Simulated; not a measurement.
# Ti2Na2S4, r2SCAN: a self-consistent calculation at fixed positions

Program: an electronic-structure code (development build), plane waves with its own PAW datasets. The cell matches entry 1538532 of the Crystallography Open Database, at 1.029 times its volume per atom.

## Input

Lengths are in Å, energies in eV and positions fractional. Keys for the starting density, mixing and convergence are left out.

```yaml
crystal:
  lattice:
    - [1.75107132, 1.01097742, 6.92554008]
    - [-3.50214265, 2.02195484, 13.85108017]
    - [0.0, -2.02196493, 6.92554008]
  atoms:
    - { symbol: Ti, position: [0.0, 0.0, 0.0] }
    - { symbol: Ti, position: [0.0, 0.5, 0.0] }
    - { symbol: Na, position: [0.5, 0.25, 0.5] }
    - { symbol: Na, position: [0.5, 0.75, 0.5] }
    - { symbol: S, position: [0.274, 0.137, 0.274] }
    - { symbol: S, position: [0.274, 0.637, 0.274] }
    - { symbol: S, position: [0.726, 0.363, 0.726] }
    - { symbol: S, position: [0.726, 0.863, 0.726] }
kpoints:
  mp_grid: { grid: [6, 3, 6], shift: [0.0, 0.5, 0.0] }
magnetization:
  spin_polarized: true
scf:
  occupations: { method: fermi_dirac }
hamiltonian:
  pseudopotentials: { kind: paw }
  xc: r2scan
basis:
  ecutwfc: 500
```

## Result

- Free energy: -11620.7243 eV per cell, -1452.5905 eV per atom (its zero depends on the PAW datasets)
- Energy extrapolated to zero smearing: -11620.6782 eV per cell
- Valence electrons: 66
- k-points at the start of the run: 34
- Spin: collinear
- Total spin moment of the cell: about 1.9 μB

Electrons near each atom are the smooth valence density's integral over a sphere (radii in Å: Ti 1.40, Na 1.40, S 1.32). The spheres may overlap, only waves up to 11 Å⁻¹ are summed, and the values aren't ionic charges. The spin moments are the program's own, from other spheres that don't overlap.

| Atom | Electrons | Spin moment, μB |
|---|---|---|
| Ti 1 | 11.32 | 0.65 |
| Ti 2 | 11.32 | 0.65 |
| Na 3 | 8.21 | 0.01 |
| Na 4 | 8.21 | 0.01 |
| S 5 | 5.59 | 0.00 |
| S 6 | 5.59 | 0.00 |
| S 7 | 5.59 | 0.00 |
| S 8 | 5.59 | 0.00 |

Long-wave Fourier components of the smooth valence density, as its integral over the cell times exp(-iG·r), in electrons:

| h k l | d, Å | Re | Im |
|---|---|---|---|
| 1 2 1 | 6.926 | 14.0 | 0.00 |
| 2 4 2 | 3.463 | 21.6 | 0.00 |
| 0 2 0 | 3.001 | -0.34 | 0.00 |
| 1 0 0 | 3.001 | -0.34 | 0.00 |
| 0 0 1 | 3.001 | -0.34 | 0.00 |
| 1 0 1 | 2.911 | 17.6 | 0.00 |
| 0 2 1 | 2.911 | 17.6 | 0.00 |
| 1 2 0 | 2.911 | 17.6 | 0.00 |
| 1 4 1 | 2.619 | 32.2 | 0.00 |
| 2 2 1 | 2.619 | 32.2 | 0.00 |
| 1 2 2 | 2.619 | 32.2 | 0.00 |
| 2 2 2 | 2.450 | -4.69 | 0.00 |
| 2 4 1 | 2.450 | -4.70 | 0.00 |
| 1 4 2 | 2.450 | -4.70 | 0.00 |

This state isn't known to be the ground state.
